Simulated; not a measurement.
# TeSc, a composed functional: a self-consistent calculation at fixed positions

Program: an electronic-structure code (development build), plane waves with its own PAW datasets. The cell is a known structure type with other elements put in, then strained and with its atoms displaced. It was generated, and needn't be a real material.

## Input

Lengths are in Å, energies in eV and positions fractional. Keys for the starting density, mixing and convergence are left out.

```yaml
crystal:
  lattice:
    - [-0.034448, 2.789913, 2.811869]
    - [2.841119, 0.022751, 2.75467]
    - [2.841899, 2.733494, 0.021971]
  atoms:
    - { symbol: Te, position: [0.467368, 0.509966, 0.534279] }
    - { symbol: Sc, position: [0.979377, 0.110624, 0.972054] }
kpoints:
  mp_grid: { grid: [6, 6, 6], shift: [0.5, 0.0, 0.5] }
magnetization:
  spin_polarized: false
scf:
  occupations: { method: gaussian, width: 0.0702 }
  lower_state_search: "off"
hamiltonian:
  pseudopotentials: { kind: paw }
  xc: { exchange: { rpw86: 0.55, pbe: 0.45 }, correlation: pbe }
basis:
  ecutwfc: 420
```

## Result

- Free energy: -9156.1443 eV per cell, -4578.0721 eV per atom (its zero depends on the PAW datasets)
- Energy extrapolated to zero smearing: -9156.1426 eV per cell
- Valence electrons: 27
- k-points at the start of the run: 108
- Spin: not polarised

Electrons near each atom are the smooth valence density's integral over a sphere (radii in Å: Te 1.40, Sc 1.40). The spheres may overlap, only waves up to 11 Å⁻¹ are summed, and the values aren't ionic charges.

| Atom | Electrons |
|---|---|
| Te 1 | 14.50 |
| Sc 2 | 9.89 |

Long-wave Fourier components of the smooth valence density, as its integral over the cell times exp(-iG·r), in electrons:

| h k l | d, Å | Re | Im |
|---|---|---|---|
| 1 0 0 | 3.282 | -3.17 | -1.20 |
| 1 1 1 | 3.230 | -3.77 | -1.87 |
| 0 0 1 | 3.193 | -3.12 | 3.34 |
| 0 1 0 | 3.192 | -4.79 | -3.73 |
| 0 1 1 | 2.858 | 14.0 | -5.53 |
| 1 1 0 | 2.771 | 13.6 | -1.96 |
| 1 0 1 | 2.749 | 14.3 | 1.69 |
| 1 0 -1 | 2.002 | 9.55 | 2.26 |
| 1 -1 0 | 1.993 | 8.54 | 4.59 |
| 2 1 1 | 1.980 | 9.69 | -0.25 |
| 1 2 1 | 1.978 | 7.74 | -4.37 |
| 1 1 2 | 1.970 | 9.56 | -2.53 |
| 0 1 -1 | 1.925 | 8.10 | -2.09 |
| 1 -1 -1 | 1.729 | -1.62 | -0.27 |

This state isn't known to be the ground state.
